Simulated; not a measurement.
# F2Cd, PBE: a self-consistent calculation at fixed positions

Program: an electronic-structure code (development build), plane waves with its own PAW datasets. The cell is a crystal's, with a point defect. It was generated, and needn't be a real material.

## Input

Lengths are in Å, energies in eV and positions fractional. Keys for the starting density, mixing and convergence are left out.

```yaml
crystal:
  lattice:
    - [-0.011111, 2.798532, 2.774715]
    - [2.692331, 0.027875, 2.735729]
    - [2.722394, 2.789609, -0.002188]
  atoms:
    - { symbol: F, position: [0.915329, 0.005654, 0.010579] }
    - { symbol: F, position: [0.228037, 0.261751, 0.254733] }
    - { symbol: Cd, position: [0.729105, 0.681977, 0.770172] }
kpoints:
  mp_grid: { grid: [6, 6, 6], shift: [0.5, 0.5, 0.0] }
magnetization:
  spin_polarized: false
scf:
  occupations: { method: fermi_dirac }
  lower_state_search: "off"
hamiltonian:
  pseudopotentials: { kind: paw }
  xc: pbe
basis:
  ecutwfc: 420
```

## Result

- Free energy: -9870.4986 eV per cell, -3290.1662 eV per atom (its zero depends on the PAW datasets)
- Energy extrapolated to zero smearing: -9870.4983 eV per cell
- Valence electrons: 34
- k-points at the start of the run: 108
- Spin: not polarised

Electrons near each atom are the smooth valence density's integral over a sphere (radii in Å: F 0.96, Cd 1.40). The spheres may overlap, only waves up to 11 Å⁻¹ are summed, and the values aren't ionic charges.

| Atom | Electrons |
|---|---|
| F 1 | 6.69 |
| F 2 | 6.65 |
| Cd 3 | 18.40 |

Long-wave Fourier components of the smooth valence density, as its integral over the cell times exp(-iG·r), in electrons:

| h k l | d, Å | Re | Im |
|---|---|---|---|
| 1 0 0 | 3.197 | 3.90 | 11.0 |
| 0 0 1 | 3.184 | 7.27 | 7.72 |
| 1 1 1 | 3.180 | 10.8 | -4.57 |
| 0 1 0 | 3.137 | -0.49 | 6.71 |
| 1 0 1 | 2.780 | -13.3 | 1.72 |
| 1 1 0 | 2.756 | -11.4 | -4.59 |
| 0 1 1 | 2.713 | -12.0 | -3.70 |
| 2 1 1 | 1.970 | 13.8 | 8.77 |
| 1 1 2 | 1.948 | 16.1 | 4.11 |
| 1 0 -1 | 1.948 | 15.7 | 5.12 |
| 0 1 -1 | 1.944 | 15.4 | 4.71 |
| 1 -1 0 | 1.935 | 15.6 | 0.24 |
| 1 2 1 | 1.919 | 13.1 | 8.04 |
| 2 1 2 | 1.678 | -0.66 | 5.97 |

This state isn't known to be the ground state.
